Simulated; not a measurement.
# CoLa, PBE: a self-consistent calculation at fixed positions

Program: an electronic-structure code (development build), plane waves with its own PAW datasets. The cell is a known structure type with other elements put in, then strained and with its atoms displaced. It was generated, and needn't be a real material.

## Input

Lengths are in Å, energies in eV and positions fractional. Keys for the starting density, mixing and convergence are left out.

```yaml
crystal:
  lattice:
    - [3.734732, 0.041825, -0.037576]
    - [0.041825, 3.595297, 0.056427]
    - [-0.037576, 0.056427, 3.59534]
  atoms:
    - { symbol: Co, position: [0.97475, 0.989824, 0.977699] }
    - { symbol: La, position: [0.514597, 0.49885, 0.522215] }
kpoints:
  mp_grid: { grid: [5, 5, 5], shift: [0.5, 0.0, 0.5] }
magnetization:
  spin_polarized: false
scf:
  occupations: { method: fermi_dirac }
  lower_state_search: "off"
hamiltonian:
  pseudopotentials: { kind: paw }
  xc: pbe
basis:
  ecutwfc: 420
```

## Result

- Free energy: -11375.9400 eV per cell, -5687.9700 eV per atom (its zero depends on the PAW datasets)
- Energy extrapolated to zero smearing: -11375.8962 eV per cell
- Valence electrons: 28
- k-points at the start of the run: 63
- Spin: not polarised

Electrons near each atom are the smooth valence density's integral over a sphere (radii in Å: Co 1.39, La 1.40). The spheres may overlap, only waves up to 11 Å⁻¹ are summed, and the values aren't ionic charges.

| Atom | Electrons |
|---|---|
| Co 1 | 16.34 |
| La 2 | 8.28 |

Long-wave Fourier components of the smooth valence density, as its integral over the cell times exp(-iG·r), in electrons:

| h k l | d, Å | Re | Im |
|---|---|---|---|
| 1 0 0 | 3.733 | 8.29 | 2.74 |
| 0 0 1 | 3.593 | 8.41 | 2.68 |
| 0 1 0 | 3.593 | 8.46 | 0.84 |
| 1 1 0 | 2.620 | 14.4 | 2.33 |
| 1 0 -1 | 2.617 | 14.7 | 0.37 |
| 0 1 1 | 2.582 | 14.3 | 1.97 |
| 1 0 1 | 2.562 | 13.8 | 2.74 |
| 1 -1 0 | 2.559 | 14.3 | 0.82 |
| 0 1 -1 | 2.502 | 14.0 | -0.47 |
| 1 1 1 | 2.125 | 7.58 | 3.97 |
| 1 -1 -1 | 2.122 | 8.20 | -0.53 |
| 1 1 -1 | 2.108 | 8.16 | 0.72 |
| 1 -1 1 | 2.049 | 7.89 | 2.65 |
| 2 0 0 | 1.867 | 9.54 | 2.62 |

This state isn't known to be the ground state.
